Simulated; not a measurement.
# ZnCa2As2, a composed functional: a self-consistent calculation at fixed positions

Program: an electronic-structure code (development build), plane waves with its own PAW datasets. The cell is a known structure type with other elements put in, at an estimated volume. It was generated, and needn't be a real material.

## Input

Lengths are in Å, energies in eV and positions fractional. Keys for the starting density, mixing and convergence are left out.

```yaml
crystal:
  lattice:
    - [0.0, 3.869746, 0.0]
    - [3.869746, 0.0, 0.0]
    - [1.934873, 1.934873, -6.834715]
  atoms:
    - { symbol: Zn, position: [0.0, 0.0, 0.0] }
    - { symbol: Ca, position: [0.336, 0.336, 0.328] }
    - { symbol: Ca, position: [0.664, 0.664, 0.672] }
    - { symbol: As, position: [0.1455, 0.1455, 0.709] }
    - { symbol: As, position: [0.8545, 0.8545, 0.291] }
kpoints:
  mp_grid: { grid: [5, 5, 3], shift: [0.0, 0.0, 0.0] }
magnetization:
  spin_polarized: false
scf:
  occupations: { method: fermi_dirac, width: 0.0833 }
  lower_state_search: "off"
hamiltonian:
  pseudopotentials: { kind: paw }
  xc: { exchange: r2scan, correlation: pbe }
basis:
  ecutwfc: 500
```

## Result

- Free energy: -16698.8672 eV per cell, -3339.7734 eV per atom (its zero depends on the PAW datasets)
- Energy extrapolated to zero smearing: -16698.8616 eV per cell
- Valence electrons: 62
- k-points at the start of the run: 24
- Spin: not polarised

Electrons near each atom are the smooth valence density's integral over a sphere (radii in Å: Zn 1.40, Ca 1.40, As 1.40). The spheres may overlap, only waves up to 11 Å⁻¹ are summed, and the values aren't ionic charges.

| Atom | Electrons |
|---|---|
| Zn 1 | 12.24 |
| Ca 2 | 8.70 |
| Ca 3 | 8.70 |
| As 4 | 14.86 |
| As 5 | 14.86 |

Long-wave Fourier components of the smooth valence density, as its integral over the cell times exp(-iG·r), in electrons:

| h k l | d, Å | Re | Im |
|---|---|---|---|
| 0 0 1 | 6.835 | -4.28 | 0.00 |
| 0 1 0 | 3.723 | 16.8 | 0.00 |
| 0 1 1 | 3.723 | 16.8 | 0.00 |
| 1 0 0 | 3.723 | 16.8 | 0.00 |
| 1 0 1 | 3.723 | 16.8 | 0.00 |
| 0 0 2 | 3.417 | -17.4 | 0.00 |
| 0 1 2 | 2.950 | 0.94 | 0.00 |
| 0 1 -1 | 2.950 | 0.94 | 0.00 |
| 1 0 2 | 2.950 | 0.94 | 0.00 |
| 1 0 -1 | 2.950 | 0.94 | 0.00 |
| 1 1 1 | 2.736 | 37.3 | 0.00 |
| 1 -1 0 | 2.736 | 37.3 | 0.00 |
| 1 1 0 | 2.540 | -1.57 | 0.00 |
| 1 1 2 | 2.540 | -1.57 | 0.00 |

This state isn't known to be the ground state.
